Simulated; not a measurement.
# Cs3AlTe6, PBE: a self-consistent calculation at fixed positions

Program: an electronic-structure code (development build), plane waves with its own PAW datasets. The cell is a known structure type with other elements put in, at an estimated volume. It was generated, and needn't be a real material.

## Input

Lengths are in Å, energies in eV and positions fractional. Keys for the starting density, mixing and convergence are left out.

```yaml
crystal:
  lattice:
    - [0.0, 5.442485, 5.442485]
    - [5.442485, 0.0, 5.442485]
    - [5.442485, 5.442485, 0.0]
  atoms:
    - { symbol: Cs, position: [0.75, 0.75, 0.75] }
    - { symbol: Cs, position: [0.25, 0.25, 0.25] }
    - { symbol: Cs, position: [0.0, 0.0, 0.0] }
    - { symbol: Al, position: [0.5, 0.5, 0.5] }
    - { symbol: Te, position: [0.3067, 0.6933, 0.6933] }
    - { symbol: Te, position: [0.6933, 0.3067, 0.6933] }
    - { symbol: Te, position: [0.6933, 0.3067, 0.3067] }
    - { symbol: Te, position: [0.3067, 0.6933, 0.3067] }
    - { symbol: Te, position: [0.6933, 0.6933, 0.3067] }
    - { symbol: Te, position: [0.3067, 0.3067, 0.6933] }
kpoints:
  mp_grid: { grid: [3, 3, 3], shift: [0.0, 0.0, 0.0] }
magnetization:
  spin_polarized: false
scf:
  occupations: { method: fermi_dirac, width: 0.1325 }
  lower_state_search: "off"
hamiltonian:
  pseudopotentials: { kind: paw }
  xc: pbe
basis:
  ecutwfc: 420
```

## Result

- Free energy: -59416.7341 eV per cell, -5941.6734 eV per atom (its zero depends on the PAW datasets)
- Energy extrapolated to zero smearing: -59416.5899 eV per cell
- Valence electrons: 126
- k-points at the start of the run: 4
- Spin: not polarised

Electrons near each atom are the smooth valence density's integral over a sphere (radii in Å: Cs 1.40, Al 1.40, Te 1.40). The spheres may overlap, only waves up to 11 Å⁻¹ are summed, and the values aren't ionic charges.

| Atom | Electrons |
|---|---|
| Cs 1 | 6.71 |
| Cs 2 | 6.71 |
| Cs 3 | 6.80 |
| Al 4 | 5.90 |
| Te 5 | 14.49 |
| Te 6 | 14.49 |
| Te 7 | 14.49 |
| Te 8 | 14.49 |
| Te 9 | 14.49 |
| Te 10 | 14.49 |

Long-wave Fourier components of the smooth valence density, as its integral over the cell times exp(-iG·r), in electrons:

| h k l | d, Å | Re | Im |
|---|---|---|---|
| 0 0 1 | 6.284 | -24.5 | 0.00 |
| 0 1 0 | 6.284 | -24.5 | 0.00 |
| 1 0 0 | 6.284 | -24.5 | 0.00 |
| 1 1 1 | 6.284 | -24.5 | 0.00 |
| 0 1 1 | 5.442 | 29.0 | 0.00 |
| 1 0 1 | 5.442 | 29.0 | 0.00 |
| 1 1 0 | 5.442 | 29.0 | 0.00 |
| 0 1 -1 | 3.848 | 3.02 | 0.00 |
| 1 0 -1 | 3.848 | 3.02 | 0.00 |
| 1 1 2 | 3.848 | 3.02 | 0.00 |
| 1 2 1 | 3.848 | 3.02 | 0.00 |
| 1 -1 0 | 3.848 | 3.02 | 0.00 |
| 2 1 1 | 3.848 | 3.02 | 0.00 |
| 0 1 2 | 3.282 | 6.21 | 0.00 |

This state isn't known to be the ground state.
